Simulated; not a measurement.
# Cl7Pr6, r2SCAN: a self-consistent calculation at fixed positions

Program: an electronic-structure code (development build), plane waves with its own PAW datasets. The cell is a known structure type with other elements put in, at an estimated volume. It was generated, and needn't be a real material.

## Input

Lengths are in Å, energies in eV and positions fractional. Keys for the starting density, mixing and convergence are left out.

```yaml
crystal:
  lattice:
    - [0.0, 3.779389, 0.0]
    - [10.24859, -1.889694, 0.0]
    - [-3.573769, 1.889694, -9.67932]
  atoms:
    - { symbol: Cl, position: [0.3958, 0.8451, 0.0535] }
    - { symbol: Cl, position: [0.6042, 0.1549, 0.9465] }
    - { symbol: Cl, position: [0.1638, 0.4909, 0.1633] }
    - { symbol: Cl, position: [0.8362, 0.5091, 0.8367] }
    - { symbol: Pr, position: [0.1305, 0.6833, 0.4223] }
    - { symbol: Pr, position: [0.8695, 0.3167, 0.5777] }
    - { symbol: Pr, position: [0.3171, 0.9927, 0.3585] }
    - { symbol: Pr, position: [0.6829, 0.0073, 0.6415] }
    - { symbol: Pr, position: [0.7736, 0.7003, 0.1531] }
    - { symbol: Pr, position: [0.2264, 0.2997, 0.8469] }
    - { symbol: Cl, position: [0.5, 0.5, 0.5] }
    - { symbol: Cl, position: [0.0524, 0.8347, 0.7299] }
    - { symbol: Cl, position: [0.9476, 0.1653, 0.2701] }
kpoints:
  mp_grid: { grid: [5, 2, 2], shift: [0.0, 0.5, 0.5] }
magnetization:
  spin_polarized: false
scf:
  occupations: { method: gaussian, width: 0.1066 }
  lower_state_search: standard
hamiltonian:
  pseudopotentials: { kind: paw }
  xc: r2scan
basis:
  ecutwfc: 500
```

## Result

- Free energy: -49290.8070 eV per cell, -3791.6005 eV per atom (its zero depends on the PAW datasets)
- Energy extrapolated to zero smearing: -49290.6026 eV per cell
- Valence electrons: 127
- k-points at the start of the run: 10
- Spin: not polarised

Electrons near each atom are the smooth valence density's integral over a sphere (radii in Å: Cl 1.28, Pr 1.40). The spheres may overlap, only waves up to 11 Å⁻¹ are summed, and the values aren't ionic charges.

| Atom | Electrons |
|---|---|
| Cl 1 | 6.24 |
| Cl 2 | 6.24 |
| Cl 3 | 6.29 |
| Cl 4 | 6.29 |
| Pr 5 | 10.44 |
| Pr 6 | 10.44 |
| Pr 7 | 10.42 |
| Pr 8 | 10.42 |
| Pr 9 | 10.46 |
| Pr 10 | 10.46 |
| Cl 11 | 6.26 |
| Cl 12 | 6.21 |
| Cl 13 | 6.21 |

Long-wave Fourier components of the smooth valence density, as its integral over the cell times exp(-iG·r), in electrons:

| h k l | d, Å | Re | Im |
|---|---|---|---|
| 0 0 1 | 9.679 | -11.3 | 0.00 |
| 0 1 0 | 9.614 | 1.34 | 0.00 |
| 0 1 -1 | 8.437 | -24.7 | 0.00 |
| 0 1 1 | 5.879 | 14.0 | 0.00 |
| 0 1 -2 | 5.088 | -15.6 | 0.00 |
| 0 2 -1 | 5.060 | 6.78 | 0.00 |
| 0 0 2 | 4.840 | -1.74 | 0.00 |
| 0 2 0 | 4.807 | -2.25 | 0.00 |
| 0 2 -2 | 4.218 | -10.6 | 0.00 |
| 0 1 2 | 3.824 | 1.84 | 0.00 |
| 0 2 1 | 3.812 | -25.1 | 0.00 |
| 1 0 0 | 3.688 | 7.42 | 0.00 |
| 1 -1 1 | 3.688 | 7.42 | 0.00 |
| 1 -1 0 | 3.598 | -13.0 | 0.00 |

This state isn't known to be the ground state.
